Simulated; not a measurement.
# Ti4O6, r2SCAN: a self-consistent calculation at fixed positions

Program: an electronic-structure code (development build), plane waves with its own PAW datasets. The cell is strained, with displaced atoms. It was generated, and needn't be a real material.

## Input

Lengths are in Å, energies in eV and positions fractional. Keys for the starting density, mixing and convergence are left out.

```yaml
crystal:
  lattice:
    - [5.3905813, 0.0193185, 0.04849694]
    - [2.96549486, 4.74804306, -0.05286907]
    - [2.99301407, 1.61165672, 4.25199835]
  atoms:
    - { symbol: Ti, position: [0.1029973, 0.10615967, 0.09225524] }
    - { symbol: Ti, position: [0.39487359, 0.39550972, 0.40207569] }
    - { symbol: Ti, position: [0.90542348, 0.90090459, 0.89547282] }
    - { symbol: Ti, position: [0.60024775, 0.59872483, 0.59675243] }
    - { symbol: O, position: [0.70283764, 0.79904995, 0.24909503] }
    - { symbol: O, position: [0.24761819, 0.69453755, 0.80878575] }
    - { symbol: O, position: [0.79739512, 0.24302997, 0.71138914] }
    - { symbol: O, position: [0.29896228, 0.20183474, 0.74993705] }
    - { symbol: O, position: [0.75048108, 0.29727064, 0.20917693] }
    - { symbol: O, position: [0.20144583, 0.75247155, 0.3028239] }
kpoints:
  mp_grid: { grid: [4, 4, 4], shift: [0.0, 0.0, 0.0] }
magnetization:
  spin_polarized: false
scf:
  occupations: { method: fermi_dirac, width: 0.1196 }
  lower_state_search: "off"
hamiltonian:
  pseudopotentials: { kind: paw }
  xc: r2scan
basis:
  ecutwfc: 500
```

## Result

- Free energy: -13418.1276 eV per cell, -1341.8128 eV per atom (its zero depends on the PAW datasets)
- Energy extrapolated to zero smearing: -13418.0912 eV per cell
- Valence electrons: 84
- k-points at the start of the run: 36
- Spin: not polarised

Electrons near each atom are the smooth valence density's integral over a sphere (radii in Å: Ti 1.40, O 0.95). The spheres may overlap, only waves up to 11 Å⁻¹ are summed, and the values aren't ionic charges.

| Atom | Electrons |
|---|---|
| Ti 1 | 15.27 |
| Ti 2 | 15.14 |
| Ti 3 | 15.46 |
| Ti 4 | 15.00 |
| O 5 | 6.37 |
| O 6 | 6.41 |
| O 7 | 6.23 |
| O 8 | 6.48 |
| O 9 | 6.39 |
| O 10 | 6.14 |

Long-wave Fourier components of the smooth valence density, as its integral over the cell times exp(-iG·r), in electrons:

| h k l | d, Å | Re | Im |
|---|---|---|---|
| 1 1 1 | 4.563 | -0.18 | 0.28 |
| 0 1 0 | 4.458 | 0.09 | -0.67 |
| 0 0 1 | 4.251 | 0.21 | 0.43 |
| 1 0 0 | 4.217 | 0.37 | -0.57 |
| 1 0 1 | 3.807 | 20.2 | 0.07 |
| 0 1 1 | 3.782 | 19.9 | 0.22 |
| 1 1 0 | 3.753 | 19.3 | 0.49 |
| 1 2 1 | 2.798 | -30.2 | -0.30 |
| 1 1 2 | 2.714 | -29.2 | 0.50 |
| 2 1 1 | 2.686 | -29.3 | -0.06 |
| 0 1 -1 | 2.660 | 17.5 | -0.48 |
| 1 -1 0 | 2.653 | 17.8 | 0.13 |
| 1 0 -1 | 2.547 | 17.1 | -0.77 |
| 1 2 2 | 2.359 | -0.01 | 0.74 |

This state isn't known to be the ground state.
